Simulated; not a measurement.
# O4Ta4N4, r2SCAN: a self-consistent calculation at fixed positions

Program: an electronic-structure code (development build), plane waves with its own PAW datasets. The cell is disordered. It was generated, and needn't be a real material.

## Input

Lengths are in Å, energies in eV and positions fractional. Keys for the starting density, mixing and convergence are left out.

```yaml
crystal:
  lattice:
    - [4.910248, 0.783723, -0.543257]
    - [-0.983928, 4.909071, 0.832188]
    - [0.107229, -0.019315, 5.871096]
  atoms:
    - { symbol: O, position: [0.031943, 0.072223, 0.371312] }
    - { symbol: O, position: [0.391947, 0.753899, 0.168158] }
    - { symbol: O, position: [0.741961, 0.903509, 0.300609] }
    - { symbol: O, position: [0.338955, 0.437187, 0.37436] }
    - { symbol: Ta, position: [0.06793, 0.311378, 0.686129] }
    - { symbol: Ta, position: [0.949004, 0.566322, 0.134007] }
    - { symbol: Ta, position: [0.401228, 0.827296, 0.557226] }
    - { symbol: Ta, position: [0.583155, 0.138328, 0.948513] }
    - { symbol: "N", position: [0.67683, 0.476427, 0.455286] }
    - { symbol: "N", position: [0.864407, 0.867825, 0.780983] }
    - { symbol: "N", position: [0.926321, 0.744222, 0.530387] }
    - { symbol: "N", position: [0.50387, 0.612875, 0.946475] }
kpoints:
  mp_grid: { grid: [4, 4, 3], shift: [0.0, 0.0, 0.5] }
magnetization:
  spin_polarized: false
scf:
  occupations: { method: fermi_dirac }
  lower_state_search: "off"
hamiltonian:
  pseudopotentials: { kind: paw }
  xc: r2scan
basis:
  ecutwfc: 500
```

## Result

- Free energy: -43570.0264 eV per cell, -3630.8355 eV per atom (its zero depends on the PAW datasets)
- Energy extrapolated to zero smearing: -43569.9009 eV per cell
- Valence electrons: 96
- k-points at the start of the run: 26
- Spin: not polarised

Electrons near each atom are the smooth valence density's integral over a sphere (radii in Å: O 0.95, Ta 1.40, N 1.02). The spheres may overlap, only waves up to 11 Å⁻¹ are summed, and the values aren't ionic charges.

| Atom | Electrons |
|---|---|
| O 1 | 5.56 |
| O 2 | 5.62 |
| O 3 | 5.64 |
| O 4 | 5.59 |
| Ta 5 | 10.94 |
| Ta 6 | 10.79 |
| Ta 7 | 10.83 |
| Ta 8 | 10.91 |
| N 9 | 4.65 |
| N 10 | 4.69 |
| N 11 | 4.78 |
| N 12 | 4.61 |

Long-wave Fourier components of the smooth valence density, as its integral over the cell times exp(-iG·r), in electrons:

| h k l | d, Å | Re | Im |
|---|---|---|---|
| 0 0 1 | 5.779 | -7.12 | -3.44 |
| 0 1 0 | 5.008 | -2.17 | 9.38 |
| 1 0 0 | 4.977 | 0.17 | 3.63 |
| 0 1 1 | 4.108 | 7.00 | 1.11 |
| 1 0 -1 | 3.937 | -7.93 | 7.18 |
| 1 0 1 | 3.624 | -4.85 | 8.07 |
| 1 -1 0 | 3.608 | -2.38 | 10.6 |
| 0 1 -1 | 3.527 | -9.50 | -7.24 |
| 1 1 0 | 3.457 | -5.96 | -1.68 |
| 1 -1 -1 | 3.326 | -9.10 | -3.58 |
| 1 1 1 | 3.031 | -0.82 | 5.58 |
| 1 1 -1 | 2.906 | -5.16 | 10.9 |
| 0 0 2 | 2.889 | 3.78 | 0.34 |
| 1 -1 1 | 2.850 | -11.1 | -5.45 |

This state isn't known to be the ground state.
